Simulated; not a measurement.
# NaZn4As3, r2SCAN: a self-consistent calculation at fixed positions

Program: an electronic-structure code (development build), plane waves with its own PAW datasets. The cell is a slab in vacuum. It was generated, and needn't be a real material.

## Input

Lengths are in Å, energies in eV and positions fractional. Keys for the starting density, mixing and convergence are left out.

```yaml
crystal:
  lattice:
    - [4.20112, 0.0, 0.0]
    - [1.603719, 11.343796, 0.0]
    - [0.0, 0.0, 20.36200189]
  atoms:
    - { symbol: Na, position: [0.22779, 0.486223, 0.52921308] }
    - { symbol: Zn, position: [0.782964, 0.274907, 0.44948734] }
    - { symbol: Zn, position: [0.083105, 0.723916, 0.41744422] }
    - { symbol: Zn, position: [0.489247, 0.885388, 0.49106005] }
    - { symbol: Zn, position: [0.890384, 0.071937, 0.56103956] }
    - { symbol: As, position: [0.588079, 0.667506, 0.47628395] }
    - { symbol: As, position: [0.812315, 0.29025, 0.58255578] }
    - { symbol: As, position: [0.908872, 0.995995, 0.4367161] }
kpoints:
  mp_grid: { grid: [4, 2, 1], shift: [0.0, 0.0, 0.0] }
magnetization:
  spin_polarized: false
scf:
  occupations: { method: fermi_dirac }
  lower_state_search: "off"
hamiltonian:
  pseudopotentials: { kind: paw }
  xc: r2scan
efield:
  axis: 3
  dipole_correction: true
  amplitude: -0.28
basis:
  ecutwfc: 500
```

## Result

- Free energy: -29381.4483 eV per cell, -3672.6810 eV per atom (its zero depends on the PAW datasets)
- Energy extrapolated to zero smearing: -29381.3888 eV per cell
- Valence electrons: 102
- k-points at the start of the run: 6
- Spin: not polarised

Electrons near each atom are the smooth valence density's integral over a sphere (radii in Å: Na 1.40, Zn 1.40, As 1.40). The spheres may overlap, only waves up to 11 Å⁻¹ are summed, and the values aren't ionic charges.

| Atom | Electrons |
|---|---|
| Na 1 | 8.15 |
| Zn 2 | 10.80 |
| Zn 3 | 11.01 |
| Zn 4 | 11.06 |
| Zn 5 | 10.94 |
| As 6 | 14.06 |
| As 7 | 13.77 |
| As 8 | 13.82 |

Long-wave Fourier components of the smooth valence density, as its integral over the cell times exp(-iG·r), in electrons:

| h k l | d, Å | Re | Im |
|---|---|---|---|
| 0 0 1 | 20.362 | -94.5 | -4.69 |
| 0 1 0 | 11.344 | 10.5 | 0.64 |
| 0 0 2 | 10.181 | 74.2 | 8.99 |
| 0 1 1 | 9.910 | 3.92 | -4.87 |
| 0 1 -1 | 9.910 | -23.0 | 1.23 |
| 0 1 2 | 7.577 | -16.1 | 10.3 |
| 0 1 -2 | 7.577 | 29.9 | -0.43 |
| 0 0 3 | 6.787 | -46.7 | -12.5 |
| 0 1 3 | 5.824 | 23.1 | -15.6 |
| 0 1 -3 | 5.824 | -29.1 | -2.49 |
| 0 2 0 | 5.672 | -9.62 | -0.97 |
| 0 2 1 | 5.464 | 5.89 | 2.76 |
| 0 2 -1 | 5.464 | 9.61 | -0.99 |
| 0 0 4 | 5.090 | 18.8 | 14.6 |

This state isn't known to be the ground state.
